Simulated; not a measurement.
# PdI2Cs2Br4, r2SCAN: a self-consistent calculation at fixed positions

Program: an electronic-structure code (development build), plane waves with its own PAW datasets. The cell is a slab in vacuum. It was generated, and needn't be a real material.

## Input

Lengths are in Å, energies in eV and positions fractional. Keys for the starting density, mixing and convergence are left out.

```yaml
crystal:
  lattice:
    - [7.665103, 0.0, 0.0]
    - [2.813681, 7.146684, 0.0]
    - [0.0, 0.0, 21.91259197]
  atoms:
    - { symbol: Pd, position: [0.610577, 0.53407, 0.61209518] }
    - { symbol: I, position: [0.215321, 0.266519, 0.43046714] }
    - { symbol: I, position: [0.403602, 0.391524, 0.50582997] }
    - { symbol: Cs, position: [0.932474, 0.977286, 0.53577496] }
    - { symbol: Cs, position: [0.698057, 0.676141, 0.38874562] }
    - { symbol: Br, position: [0.893462, 0.473652, 0.55461833] }
    - { symbol: Br, position: [0.476425, 0.874083, 0.54363597] }
    - { symbol: Br, position: [0.754775, 0.140487, 0.39345396] }
    - { symbol: Br, position: [0.166416, 0.721818, 0.38790482] }
kpoints:
  mp_grid: { grid: [3, 3, 1], shift: [0.5, 0.5, 0.0] }
magnetization:
  spin_polarized: false
scf:
  occupations: { method: gaussian, width: 0.1237 }
  lower_state_search: "off"
hamiltonian:
  pseudopotentials: { kind: paw }
  xc: r2scan
efield:
  axis: 3
  dipole_correction: true
basis:
  ecutwfc: 500
```

## Result

- Free energy: -44590.0847 eV per cell, -4954.4539 eV per atom (its zero depends on the PAW datasets)
- Energy extrapolated to zero smearing: -44590.0501 eV per cell
- Valence electrons: 98
- k-points at the start of the run: 5
- Spin: not polarised

Electrons near each atom are the smooth valence density's integral over a sphere (radii in Å: Pd 1.40, I 1.40, Cs 1.40, Br 1.40). The spheres may overlap, only waves up to 11 Å⁻¹ are summed, and the values aren't ionic charges.

| Atom | Electrons |
|---|---|
| Pd 1 | 17.00 |
| I 2 | 15.03 |
| I 3 | 15.04 |
| Cs 4 | 6.67 |
| Cs 5 | 6.67 |
| Br 6 | 6.09 |
| Br 7 | 5.97 |
| Br 8 | 5.99 |
| Br 9 | 5.96 |

Long-wave Fourier components of the smooth valence density, as its integral over the cell times exp(-iG·r), in electrons:

| h k l | d, Å | Re | Im |
|---|---|---|---|
| 0 0 1 | 21.913 | -84.7 | -3.29 |
| 0 0 2 | 10.956 | 51.5 | 4.04 |
| 0 0 3 | 7.304 | -14.3 | -1.74 |
| 0 1 0 | 7.147 | -24.5 | -9.31 |
| 1 0 0 | 7.132 | -15.7 | 0.26 |
| 0 1 1 | 6.794 | 15.8 | 1.53 |
| 0 1 -1 | 6.794 | 24.6 | 19.8 |
| 1 0 1 | 6.782 | 3.64 | -6.48 |
| 1 0 -1 | 6.782 | 23.2 | 12.0 |
| 1 1 0 | 6.342 | 2.05 | -2.90 |
| 1 1 1 | 6.092 | 10.3 | 8.68 |
| 1 1 -1 | 6.092 | -10.9 | -8.62 |
| 0 1 2 | 5.986 | -1.06 | -0.02 |
| 0 1 -2 | 5.986 | -18.5 | -26.8 |

This state isn't known to be the ground state.
